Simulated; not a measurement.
# OsScNb2F6, a composed functional: a self-consistent calculation at fixed positions

Program: an electronic-structure code (development build), plane waves with its own PAW datasets. The cell is a stack of two films. It was generated, and needn't be a real material.

## Input

Lengths are in Å, energies in eV and positions fractional. Keys for the starting density, mixing and convergence are left out.

```yaml
crystal:
  lattice:
    - [3.662859, -0.14486, -0.045399]
    - [0.14486, -3.460827, -0.031195]
    - [-0.159329, 0.10948, 12.634472]
  atoms:
    - { symbol: Os, position: [0.577725, 0.504952, 0.052849] }
    - { symbol: Sc, position: [0.079196, 0.987804, 0.158097] }
    - { symbol: Nb, position: [0.449651, 0.980872, 0.496827] }
    - { symbol: Nb, position: [0.438526, 0.974524, 0.870361] }
    - { symbol: F, position: [0.446926, 0.977531, 0.310229] }
    - { symbol: F, position: [0.444538, 0.984881, 0.681301] }
    - { symbol: F, position: [0.449313, 0.483994, 0.498057] }
    - { symbol: F, position: [0.44812, 0.491799, 0.870194] }
    - { symbol: F, position: [0.947632, 0.978887, 0.501057] }
    - { symbol: F, position: [0.946667, 0.978875, 0.866485] }
kpoints:
  mp_grid: { grid: [5, 5, 2], shift: [0.5, 0.0, 0.0] }
magnetization:
  spin_polarized: false
scf:
  occupations: { method: fermi_dirac }
  lower_state_search: "off"
hamiltonian:
  pseudopotentials: { kind: paw }
  xc: { exchange: r2scan, correlation: pbe }
basis:
  ecutwfc: 500
```

## Result

- Free energy: -27515.6922 eV per cell, -2751.5692 eV per atom (its zero depends on the PAW datasets)
- Energy extrapolated to zero smearing: -27515.6021 eV per cell
- Valence electrons: 95
- k-points at the start of the run: 26
- Spin: not polarised

Electrons near each atom are the smooth valence density's integral over a sphere (radii in Å: Os 1.40, Sc 1.40, Nb 1.40, F 0.96). The spheres may overlap, only waves up to 11 Å⁻¹ are summed, and the values aren't ionic charges.

| Atom | Electrons |
|---|---|
| Os 1 | 14.68 |
| Sc 2 | 9.41 |
| Nb 3 | 13.34 |
| Nb 4 | 13.40 |
| F 5 | 6.71 |
| F 6 | 6.71 |
| F 7 | 7.15 |
| F 8 | 7.19 |
| F 9 | 6.99 |
| F 10 | 7.00 |

Long-wave Fourier components of the smooth valence density, as its integral over the cell times exp(-iG·r), in electrons:

| h k l | d, Å | Re | Im |
|---|---|---|---|
| 0 0 1 | 12.630 | 6.68 | 4.80 |
| 0 0 2 | 6.315 | 20.4 | 6.52 |
| 0 0 3 | 4.210 | -27.2 | 2.09 |
| 1 0 0 | 3.653 | -29.9 | -7.84 |
| 1 0 -1 | 3.532 | 0.56 | 11.6 |
| 1 0 1 | 3.487 | 2.27 | -2.04 |
| 0 1 0 | 3.452 | 23.7 | 5.14 |
| 0 1 -1 | 3.344 | -12.4 | -3.02 |
| 0 1 1 | 3.316 | -13.2 | 3.27 |
| 1 0 -2 | 3.195 | -10.9 | 12.1 |
| 0 0 4 | 3.158 | -2.51 | -6.39 |
| 1 0 2 | 3.130 | -5.59 | -1.50 |
| 0 1 -2 | 3.050 | -9.93 | -6.46 |
| 0 1 2 | 3.009 | -11.9 | 6.38 |

This state isn't known to be the ground state.
